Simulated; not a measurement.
# Rh3Pa, PBE: a self-consistent calculation at fixed positions

Program: an electronic-structure code (development build), plane waves with its own PAW datasets. The cell matches entry 1523566 of the Crystallography Open Database, at 1.021 times its volume per atom.

## Input

Lengths are in Å, energies in eV and positions fractional. Keys for the starting density, mixing and convergence are left out.

```yaml
crystal:
  lattice:
    - [4.065381, 0.0, 0.0]
    - [0.0, 4.065381, 0.0]
    - [0.0, 0.0, 4.065381]
  atoms:
    - { symbol: Rh, position: [0.0, 0.5, 0.5], spin: 1, spin_axis: [0.60529, -0.46612, -0.64525] }
    - { symbol: Rh, position: [0.5, 0.0, 0.5], spin: 1, spin_axis: [-0.51136, 0.49779, 0.70051] }
    - { symbol: Rh, position: [0.5, 0.5, 0.0], spin: 1, spin_axis: [-0.56137, -0.34802, 0.75083] }
    - { symbol: Pa, position: [0.0, 0.0, 0.0] }
kpoints:
  mp_grid: { grid: [5, 5, 5], shift: [0.5, 0.5, 0.5] }
magnetization:
  noncollinear: true
  spin_orbit: false
scf:
  occupations: { method: fermi_dirac, width: 0.0188 }
hamiltonian:
  pseudopotentials: { kind: paw }
  xc: pbe
basis:
  ecutwfc: 420
```

## Result

- Free energy: -32859.9992 eV per cell, -8214.9998 eV per atom (its zero depends on the PAW datasets)
- Energy extrapolated to zero smearing: -32859.9955 eV per cell
- Valence electrons: 64
- k-points at the start of the run: 27
- Spin: spinor wavefunctions, with every site's spin moment under 0.01 μB

Electrons near each atom are the smooth valence density's integral over a sphere (radii in Å: Rh 1.40, Pa 1.40). The spheres may overlap, only waves up to 11 Å⁻¹ are summed, and the values aren't ionic charges.

| Atom | Electrons |
|---|---|
| Rh 1 | 16.37 |
| Rh 2 | 16.37 |
| Rh 3 | 16.37 |
| Pa 4 | 9.91 |

Long-wave Fourier components of the smooth valence density, as its integral over the cell times exp(-iG·r), in electrons:

| h k l | d, Å | Re | Im |
|---|---|---|---|
| 0 0 1 | 4.065 | -5.85 | 0.00 |
| 0 1 0 | 4.065 | -5.85 | 0.00 |
| 1 0 0 | 4.065 | -5.85 | 0.00 |
| 0 1 1 | 2.875 | -6.02 | 0.00 |
| 0 1 -1 | 2.875 | -6.02 | 0.00 |
| 1 0 1 | 2.875 | -6.02 | 0.00 |
| 1 0 -1 | 2.875 | -6.02 | 0.00 |
| 1 1 0 | 2.875 | -6.02 | 0.00 |
| 1 -1 0 | 2.875 | -6.02 | 0.00 |
| 1 1 1 | 2.347 | 27.5 | 0.00 |
| 1 1 -1 | 2.347 | 27.5 | 0.00 |
| 1 -1 1 | 2.347 | 27.5 | 0.00 |
| 1 -1 -1 | 2.347 | 27.5 | 0.00 |
| 0 0 2 | 2.033 | 22.1 | 0.00 |

This state isn't known to be the ground state.
